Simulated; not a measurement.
# Te2Ni2Lu7, PBE: a self-consistent calculation at fixed positions

Program: an electronic-structure code (development build), plane waves with its own PAW datasets. The cell matches entry 4344165 of the Crystallography Open Database, at 1.009 times its volume per atom.

## Input

Lengths are in Å, energies in eV and positions fractional. Keys for the starting density, mixing and convergence are left out.

```yaml
crystal:
  lattice:
    - [-1.914247, 7.565912, 4.702491]
    - [3.828494, 0.0, 0.0]
    - [1.914247, 7.565912, -4.702491]
  atoms:
    - { symbol: Te, position: [0.3389, 0.3389, 0.6611] }
    - { symbol: Ni, position: [0.3048, 0.0684, 0.168] }
    - { symbol: Ni, position: [0.832, 0.0684, 0.6952] }
    - { symbol: Te, position: [0.7335, 0.2335, 0.2665] }
    - { symbol: Lu, position: [0.0855, 0.7312, 0.6231] }
    - { symbol: Lu, position: [0.3769, 0.7312, 0.9145] }
    - { symbol: Lu, position: [0.0, 0.0, 0.0] }
    - { symbol: Lu, position: [0.716, 0.5823, 0.5514] }
    - { symbol: Lu, position: [0.4486, 0.5823, 0.284] }
    - { symbol: Lu, position: [0.6907, 0.376, 0.9387] }
    - { symbol: Lu, position: [0.0613, 0.376, 0.3093] }
kpoints:
  mp_grid: { grid: [3, 5, 3], shift: [0.0, 0.5, 0.0] }
magnetization:
  spin_polarized: false
scf:
  occupations: { method: fermi_dirac, width: 0.0128 }
  lower_state_search: "off"
hamiltonian:
  pseudopotentials: { kind: paw }
  xc: pbe
basis:
  ecutwfc: 420
```

## Result

- Free energy: -128773.4283 eV per cell, -11706.6753 eV per atom (its zero depends on the PAW datasets)
- Energy extrapolated to zero smearing: -128773.4254 eV per cell
- Valence electrons: 243
- k-points at the start of the run: 16
- Spin: not polarised

Electrons near each atom are the smooth valence density's integral over a sphere (radii in Å: Te 1.40, Ni 1.38, Lu 1.40). The spheres may overlap, only waves up to 11 Å⁻¹ are summed, and the values aren't ionic charges.

| Atom | Electrons |
|---|---|
| Te 1 | 14.31 |
| Ni 2 | 17.63 |
| Ni 3 | 17.63 |
| Te 4 | 14.28 |
| Lu 5 | 22.83 |
| Lu 6 | 22.83 |
| Lu 7 | 22.77 |
| Lu 8 | 22.88 |
| Lu 9 | 22.88 |
| Lu 10 | 22.89 |
| Lu 11 | 22.89 |

Long-wave Fourier components of the smooth valence density, as its integral over the cell times exp(-iG·r), in electrons:

| h k l | d, Å | Re | Im |
|---|---|---|---|
| 0 0 1 | 7.988 | 6.21 | -1.03 |
| 1 0 0 | 7.988 | 6.21 | 1.03 |
| 1 0 1 | 7.566 | -30.7 | 0.00 |
| 1 0 -1 | 4.702 | 5.29 | -19.5 |
| 1 0 2 | 4.445 | 2.57 | 0.92 |
| 2 0 1 | 4.445 | 2.57 | -0.92 |
| 0 0 2 | 3.994 | -9.00 | -9.82 |
| 2 0 0 | 3.994 | -9.00 | 9.82 |
| 2 0 2 | 3.783 | -3.20 | 0.00 |
| 0 1 1 | 3.712 | 8.68 | 0.00 |
| 1 -1 0 | 3.712 | 8.68 | 0.00 |
| 0 1 0 | 3.546 | -22.8 | -2.54 |
| 1 -1 -1 | 3.546 | -22.8 | -2.54 |
| 0 1 2 | 3.211 | 10.1 | 0.57 |

This state isn't known to be the ground state.
